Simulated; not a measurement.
# S2Au3Cs, a composed functional: a self-consistent calculation at fixed positions

Program: an electronic-structure code (development build), plane waves with its own PAW datasets. The cell is a known structure type with other elements put in, at an estimated volume, with no exact symmetry. It was generated, and needn't be a real material.

## Input

Lengths are in Å, energies in eV and positions fractional. Keys for the starting density, mixing and convergence are left out.

```yaml
crystal:
  lattice:
    - [6.49966972, 0.13199999, -0.09460382]
    - [-3.13551937, 5.49851179, 0.06440715]
    - [-0.07761414, 0.01620416, 5.34464881]
  atoms:
    - { symbol: S, position: [0.664552, 0.327268, 0.298532] }
    - { symbol: S, position: [0.318168, 0.642025, 0.712282] }
    - { symbol: Au, position: [0.493705, 0.99871, 0.0047] }
    - { symbol: Au, position: [0.995488, 0.49657, 0.011235] }
    - { symbol: Au, position: [0.528194, 0.495916, 0.006867] }
    - { symbol: Cs, position: [0.005352, 0.989432, 0.488169] }
kpoints:
  mp_grid: { grid: [3, 3, 4], shift: [0.0, 0.5, 0.0] }
magnetization:
  spin_polarized: false
scf:
  occupations: { method: gaussian, width: 0.0829 }
  lower_state_search: "off"
hamiltonian:
  pseudopotentials: { kind: paw }
  xc: { exchange: r2scan, correlation: pbesol }
basis:
  ecutwfc: 500
```

## Result

- Free energy: -47048.1822 eV per cell, -7841.3637 eV per atom (its zero depends on the PAW datasets)
- Energy extrapolated to zero smearing: -47048.1822 eV per cell
- Valence electrons: 78
- k-points at the start of the run: 19
- Spin: not polarised

Electrons near each atom are the smooth valence density's integral over a sphere (radii in Å: S 1.32, Au 1.40, Cs 1.40). The spheres may overlap, only waves up to 11 Å⁻¹ are summed, and the values aren't ionic charges.

| Atom | Electrons |
|---|---|
| S 1 | 5.47 |
| S 2 | 5.29 |
| Au 3 | 17.77 |
| Au 4 | 17.78 |
| Au 5 | 17.89 |
| Cs 6 | 6.67 |

Long-wave Fourier components of the smooth valence density, as the integral over the cell of the density times exp(-iG·r), in electrons:

| h k l | d, Å | Re | Im |
|---|---|---|---|
| 1 0 0 | 5.710 | -14.4 | 2.24 |
| 0 1 0 | 5.561 | -15.4 | -0.71 |
| 1 -1 0 | 5.510 | -15.2 | -4.31 |
| 0 0 1 | 5.343 | 39.8 | -2.67 |
| 1 0 -1 | 3.945 | -24.0 | 2.35 |
| 1 -1 -1 | 3.891 | -11.5 | -3.48 |
| 0 1 1 | 3.866 | -23.1 | -0.30 |
| 1 0 1 | 3.859 | -11.0 | 2.32 |
| 0 1 -1 | 3.839 | -11.5 | -0.79 |
| 1 -1 1 | 3.783 | -23.6 | -2.06 |
| 1 1 0 | 3.278 | -3.45 | -2.13 |
| 2 -1 0 | 3.247 | -2.43 | 4.72 |
| 1 -2 0 | 3.164 | -3.22 | 1.00 |
| 2 0 0 | 2.855 | 32.9 | -2.82 |

This state isn't known to be the ground state.
